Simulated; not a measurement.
# Br4Cu4Se4Hg4, PBE: a self-consistent calculation at fixed positions

Program: an electronic-structure code (development build), plane waves with its own PAW datasets. The cell is a slab in vacuum. It was generated, and needn't be a real material.

## Input

Lengths are in Å, energies in eV and positions fractional. Keys for the starting density, mixing and convergence are left out.

```yaml
crystal:
  lattice:
    - [9.291972, 0.0, 0.0]
    - [0.228001, 10.116011, 0.0]
    - [0.0, 0.0, 17.415187]
  atoms:
    - { symbol: Br, position: [0.433375, 0.252904, 0.188046] }
    - { symbol: Br, position: [0.550365, 0.782939, 0.189451] }
    - { symbol: Cu, position: [0.216, 0.095139, 0.201516] }
    - { symbol: Cu, position: [0.183555, 0.403994, 0.190692] }
    - { symbol: Cu, position: [0.760546, 0.589472, 0.210315] }
    - { symbol: Cu, position: [0.776355, 0.911729, 0.190788] }
    - { symbol: Br, position: [0.026057, 0.241616, 0.188419] }
    - { symbol: Br, position: [0.933156, 0.716417, 0.191706] }
    - { symbol: Se, position: [0.751124, 0.007661, 0.069803] }
    - { symbol: Se, position: [0.749156, 0.477843, 0.067858] }
    - { symbol: Se, position: [0.220446, 0.516385, 0.057774] }
    - { symbol: Se, position: [0.239888, 0.979792, 0.054737] }
    - { symbol: Hg, position: [0.756492, 0.2456, 0.076043] }
    - { symbol: Hg, position: [0.194662, 0.754198, 0.06336] }
    - { symbol: Hg, position: [0.489627, 0.001289, 0.067993] }
    - { symbol: Hg, position: [0.515793, 0.499225, 0.054657] }
kpoints:
  mp_grid: { grid: [2, 2, 1], shift: [0.0, 0.5, 0.0] }
magnetization:
  spin_polarized: false
scf:
  occupations: { method: fermi_dirac }
  lower_state_search: "off"
hamiltonian:
  pseudopotentials: { kind: paw }
  xc: pbe
basis:
  ecutwfc: 420
```

## Result

- Free energy: -114762.4553 eV per cell, -7172.6535 eV per atom (its zero depends on the PAW datasets)
- Energy extrapolated to zero smearing: -114762.4532 eV per cell
- Valence electrons: 248
- k-points at the start of the run: 2
- Spin: not polarised

Electrons near each atom are the smooth valence density's integral over a sphere (radii in Å: Br 1.40, Cu 1.40, Se 1.40, Hg 1.40). The spheres may overlap, only waves up to 11 Å⁻¹ are summed, and the values aren't ionic charges.

| Atom | Electrons |
|---|---|
| Br 1 | 6.03 |
| Br 2 | 6.08 |
| Cu 3 | 18.25 |
| Cu 4 | 18.34 |
| Cu 5 | 18.46 |
| Cu 6 | 18.40 |
| Br 7 | 6.22 |
| Br 8 | 6.30 |
| Se 9 | 15.19 |
| Se 10 | 15.41 |
| Se 11 | 14.99 |
| Se 12 | 15.23 |
| Hg 13 | 18.71 |
| Hg 14 | 18.71 |
| Hg 15 | 18.70 |
| Hg 16 | 18.72 |

Long-wave Fourier components of the smooth valence density, as the integral over the cell of the density times exp(-iG·r), in electrons:

| h k l | d, Å | Re | Im |
|---|---|---|---|
| 0 0 1 | 17.415 | 164 | -152 |
| 0 1 0 | 10.116 | 1.49 | -1.16 |
| 1 0 0 | 9.290 | -10.8 | 4.60 |
| 0 1 1 | 8.747 | -1.23 | -2.04 |
| 0 1 -1 | 8.747 | 4.06 | 1.76 |
| 0 0 2 | 8.708 | 17.1 | -159 |
| 1 0 1 | 8.196 | -12.0 | -4.64 |
| 1 0 -1 | 8.196 | -25.8 | 5.05 |
| 1 1 0 | 6.920 | -9.30 | -2.81 |
| 1 -1 0 | 6.767 | -0.20 | -5.38 |
| 0 1 2 | 6.599 | -4.62 | -1.33 |
| 0 1 -2 | 6.599 | 3.34 | 7.56 |
| 1 1 1 | 6.431 | 15.2 | 33.5 |
| 1 1 -1 | 6.431 | 24.5 | -27.3 |

This state isn't known to be the ground state.
